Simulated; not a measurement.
# H2RbAu, r2SCAN: a self-consistent calculation at fixed positions

Program: an electronic-structure code (development build), plane waves with its own PAW datasets. The cell is a known structure type with other elements put in, then strained and with its atoms displaced. It was generated, and needn't be a real material.

## Input

Lengths are in Å, energies in eV and positions fractional. Keys for the starting density, mixing and convergence are left out.

```yaml
crystal:
  lattice:
    - [3.590441, 0.102378, 0.019265]
    - [0.167033, 6.021976, 0.128957]
    - [0.016148, 0.066253, 3.076781]
  atoms:
    - { symbol: H, position: [0.014205, 0.262666, 0.485826] }
    - { symbol: H, position: [0.012784, 0.739595, 0.522385] }
    - { symbol: Rb, position: [0.493563, 0.501278, 0.017224] }
    - { symbol: Au, position: [0.013089, 0.999276, 0.975566] }
kpoints:
  mp_grid: { grid: [5, 3, 6], shift: [0.5, 0.5, 0.5] }
magnetization:
  spin_polarized: false
scf:
  occupations: { method: fermi_dirac }
  lower_state_search: "off"
hamiltonian:
  pseudopotentials: { kind: paw }
  xc: r2scan
basis:
  ecutwfc: 500
```

## Result

- Free energy: -16472.1688 eV per cell, -4118.0422 eV per atom (its zero depends on the PAW datasets)
- Energy extrapolated to zero smearing: -16472.1509 eV per cell
- Valence electrons: 30
- k-points at the start of the run: 45
- Spin: not polarised

Electrons near each atom are the smooth valence density's integral over a sphere (radii in Å: H 0.66, Rb 1.40, Au 1.40). The spheres may overlap, only waves up to 11 Å⁻¹ are summed, and the values aren't ionic charges.

| Atom | Electrons |
|---|---|
| H 1 | 0.59 |
| H 2 | 0.59 |
| Rb 3 | 7.54 |
| Au 4 | 17.65 |

Long-wave Fourier components of the smooth valence density, as its integral over the cell times exp(-iG·r), in electrons:

| h k l | d, Å | Re | Im |
|---|---|---|---|
| 0 1 0 | 6.011 | 9.46 | 0.13 |
| 1 0 0 | 3.586 | 9.94 | -1.44 |
| 1 1 0 | 3.158 | 16.5 | -0.80 |
| 0 0 1 | 3.075 | 14.7 | 1.43 |
| 1 -1 0 | 3.007 | 15.7 | -0.81 |
| 0 2 0 | 3.005 | 14.4 | 0.07 |
| 0 1 1 | 2.786 | 7.05 | 2.17 |
| 0 1 -1 | 2.691 | 7.16 | -1.92 |
| 1 2 0 | 2.369 | 5.11 | -0.62 |
| 1 0 1 | 2.344 | 5.16 | 0.96 |
| 1 0 -1 | 2.324 | 4.92 | -2.44 |
| 1 -2 0 | 2.243 | 4.85 | -0.84 |
| 1 1 1 | 2.237 | 10.9 | 0.46 |
| 0 2 1 | 2.196 | 11.5 | 0.99 |

This state isn't known to be the ground state.
